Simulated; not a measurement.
# H2Hf, r2SCAN: a self-consistent calculation at fixed positions

Program: an electronic-structure code (development build), plane waves with its own PAW datasets. The cell is a slab in vacuum. It was generated, and needn't be a real material.

## Input

Lengths are in Å, energies in eV and positions fractional. Keys for the starting density, mixing and convergence are left out.

```yaml
crystal:
  lattice:
    - [3.175375, 0.0, 0.0]
    - [-1.442706, 2.905108, 0.0]
    - [0.0, 0.0, 14.391665]
  atoms:
    - { symbol: H, position: [0.399106, 0.566355, 0.05861] }
    - { symbol: H, position: [0.088533, 0.884534, 0.150783] }
    - { symbol: Hf, position: [0.071668, 0.954804, 0.023091] }
kpoints:
  mp_grid: { grid: [6, 6, 1], shift: [0.5, 0.5, 0.0] }
magnetization:
  spin_polarized: false
scf:
  occupations: { method: fermi_dirac }
  lower_state_search: "off"
hamiltonian:
  pseudopotentials: { kind: paw }
  xc: r2scan
basis:
  ecutwfc: 500
```

## Result

- Free energy: -15763.1660 eV per cell, -5254.3887 eV per atom (its zero depends on the PAW datasets)
- Energy extrapolated to zero smearing: -15763.1339 eV per cell
- Valence electrons: 28
- k-points at the start of the run: 18
- Spin: not polarised

Electrons near each atom are the smooth valence density's integral over a sphere (radii in Å: H 0.66, Hf 1.40). The spheres may overlap, only waves up to 11 Å⁻¹ are summed, and the values aren't ionic charges.

| Atom | Electrons |
|---|---|
| H 1 | 0.77 |
| H 2 | 0.65 |
| Hf 3 | 23.97 |

Long-wave Fourier components of the smooth valence density, as its integral over the cell times exp(-iG·r), in electrons:

| h k l | d, Å | Re | Im |
|---|---|---|---|
| 0 0 1 | 14.392 | 26.6 | -4.89 |
| 0 0 2 | 7.196 | 23.2 | -8.41 |
| 0 0 3 | 4.797 | 19.1 | -10.2 |
| 0 0 4 | 3.598 | 15.6 | -10.9 |
| 0 1 0 | 2.905 | 16.1 | 5.45 |
| 0 0 5 | 2.878 | 12.6 | -11.2 |
| 0 1 1 | 2.848 | 16.8 | 2.60 |
| 0 1 -1 | 2.848 | 14.4 | 7.64 |
| 1 0 0 | 2.844 | 15.0 | -7.99 |
| 1 0 1 | 2.790 | 13.0 | -10.1 |
| 1 0 -1 | 2.790 | 16.0 | -5.20 |
| 1 -1 0 | 2.727 | 12.5 | -10.9 |
| 0 1 2 | 2.694 | 16.2 | -0.16 |
| 0 1 -2 | 2.694 | 12.2 | 8.84 |

This state isn't known to be the ground state.
